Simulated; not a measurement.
# Se2CrK, a composed functional: a self-consistent calculation at fixed positions

Program: an electronic-structure code (development build), plane waves with its own PAW datasets. The cell is strained, with displaced atoms. It was generated, and needn't be a real material.

## Input

Lengths are in Å, energies in eV and positions fractional. Keys for the starting density, mixing and convergence are left out.

```yaml
crystal:
  lattice:
    - [0.142197, 3.945197, 0.04494]
    - [3.275824, -1.849441, -0.081223]
    - [-0.91102, 1.84421, -7.178941]
  atoms:
    - { symbol: Se, position: [0.797902, 0.691563, 0.181591] }
    - { symbol: Se, position: [0.216511, 0.203825, 0.787202] }
    - { symbol: Cr, position: [0.434607, 0.999121, 0.012916] }
    - { symbol: K, position: [0.998866, 0.485349, 0.525715] }
kpoints:
  mp_grid: { grid: [5, 5, 3], shift: [0.5, 0.5, 0.5] }
magnetization:
  spin_polarized: false
scf:
  occupations: { method: fermi_dirac }
  lower_state_search: "off"
hamiltonian:
  pseudopotentials: { kind: paw }
  xc: { exchange: r2scan, correlation: pbesol }
basis:
  ecutwfc: 500
```

## Result

- Free energy: -15901.9123 eV per cell, -3975.4781 eV per atom (its zero depends on the PAW datasets)
- Energy extrapolated to zero smearing: -15901.8126 eV per cell
- Valence electrons: 55
- k-points at the start of the run: 38
- Spin: not polarised

Electrons near each atom are the smooth valence density's integral over a sphere (radii in Å: Se 1.40, Cr 1.40, K 1.40). The spheres may overlap, only waves up to 11 Å⁻¹ are summed, and the values aren't ionic charges.

| Atom | Electrons |
|---|---|
| Se 1 | 15.15 |
| Se 2 | 15.13 |
| Cr 3 | 13.04 |
| K 4 | 7.93 |

Long-wave Fourier components of the smooth valence density, as its integral over the cell times exp(-iG·r), in electrons:

| h k l | d, Å | Re | Im |
|---|---|---|---|
| 0 0 1 | 7.216 | 14.7 | 1.21 |
| 0 0 2 | 3.608 | -3.17 | -7.25 |
| 1 0 0 | 3.462 | 2.42 | -4.31 |
| 1 0 1 | 3.332 | 8.42 | -1.18 |
| 0 1 0 | 3.318 | 3.58 | -0.77 |
| 1 -1 1 | 3.231 | -3.19 | -4.67 |
| 1 -1 0 | 3.180 | 6.05 | -11.4 |
| 0 1 -1 | 3.157 | -6.36 | -2.79 |
| 1 0 -1 | 2.946 | -30.7 | -2.62 |
| 0 1 1 | 2.890 | 32.0 | 7.19 |
| 1 -1 2 | 2.761 | -31.8 | 3.08 |
| 1 0 2 | 2.720 | 3.91 | -2.38 |
| 1 -1 -1 | 2.670 | 7.37 | -9.13 |
| 0 1 -2 | 2.597 | -7.11 | -1.87 |

This state isn't known to be the ground state.
